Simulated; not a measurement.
# C5N2H6, a composed functional: a self-consistent calculation at fixed positions

Program: an electronic-structure code (development build), plane waves with its own PAW datasets. The system is an isolated atom, molecule or cluster in a periodic box.

## Input

Lengths are in Å, energies in eV and positions fractional. Keys for the starting density, mixing and convergence are left out.

```yaml
crystal:
  lattice:
    - [14.615655, 0.0, 0.0]
    - [0.0, 15.752806, 0.0]
    - [0.0, 0.0, 16.738932]
  atoms:
    - { symbol: C, position: [0.517676167, 0.5536407, 0.532067178] }
    - { symbol: C, position: [0.487592376, 0.572489586, 0.453482479] }
    - { symbol: C, position: [0.442331227, 0.504940026, 0.409432488] }
    - { symbol: C, position: [0.439081068, 0.428363282, 0.447674237] }
    - { symbol: "N", position: [0.467815321, 0.413180665, 0.519697995] }
    - { symbol: C, position: [0.508638899, 0.47346318, 0.563060501] }
    - { symbol: "N", position: [0.539434371, 0.45581137, 0.643780806] }
    - { symbol: H, position: [0.550248743, 0.603628722, 0.564170365] }
    - { symbol: H, position: [0.500529529, 0.630088639, 0.425202215] }
    - { symbol: H, position: [0.422960756, 0.518792421, 0.348119092] }
    - { symbol: H, position: [0.398691795, 0.369911361, 0.409802861] }
    - { symbol: H, position: [0.560222312, 0.395911945, 0.640397897] }
    - { symbol: H, position: [0.601308205, 0.490629487, 0.651880908] }
kpoints:
  mp_grid: { grid: [1, 1, 1], shift: [0.0, 0.0, 0.0] }
magnetization:
  spin_polarized: false
scf:
  occupations: { method: fermi_dirac }
  lower_state_search: "off"
hamiltonian:
  pseudopotentials: { kind: paw }
  xc: { exchange: { rpw86: 0.27, pbe: 0.73 }, correlation: pbe }
basis:
  ecutwfc: 420
```

## Result

- Free energy: -2125.2543 eV per cell, -163.4811 eV per atom (its zero depends on the PAW datasets)
- Energy extrapolated to zero smearing: -2125.2543 eV per cell
- Valence electrons: 36
- k-points at the start of the run: 1
- Spin: not polarised

Electrons near each atom are the smooth valence density's integral over a sphere (radii in Å: C 1.06, N 1.02, H 0.66). The spheres may overlap, only waves up to 11 Å⁻¹ are summed, and the values aren't ionic charges.

| Atom | Electrons |
|---|---|
| C 1 | 4.74 |
| C 2 | 4.58 |
| C 3 | 4.66 |
| C 4 | 4.82 |
| N 5 | 5.56 |
| C 6 | 5.00 |
| N 7 | 5.43 |
| H 8 | 0.91 |
| H 9 | 0.94 |
| H 10 | 0.87 |
| H 11 | 0.71 |
| H 12 | 1.01 |
| H 13 | 0.88 |

Long-wave Fourier components of the smooth valence density, as its integral over the cell times exp(-iG·r), in electrons:

| h k l | d, Å | Re | Im |
|---|---|---|---|
| 0 0 1 | 16.739 | -30.6 | 2.47 |
| 0 1 0 | 15.753 | -32.3 | -3.17 |
| 1 0 0 | 14.616 | -33.8 | -2.22 |
| 0 1 1 | 11.472 | 29.0 | -0.06 |
| 0 1 -1 | 11.472 | 25.7 | 4.83 |
| 1 0 1 | 11.009 | 25.2 | -0.10 |
| 1 0 -1 | 11.009 | 32.4 | 4.94 |
| 1 1 0 | 10.714 | 29.3 | 4.63 |
| 1 -1 0 | 10.714 | 31.4 | -0.93 |
| 1 1 1 | 9.024 | -22.9 | -1.07 |
| 1 1 -1 | 9.024 | -26.3 | -7.17 |
| 1 -1 1 | 9.024 | -21.9 | 1.92 |
| 1 -1 -1 | 9.024 | -31.9 | -1.88 |
| 0 0 2 | 8.370 | 18.0 | -2.11 |

This state isn't known to be the ground state.
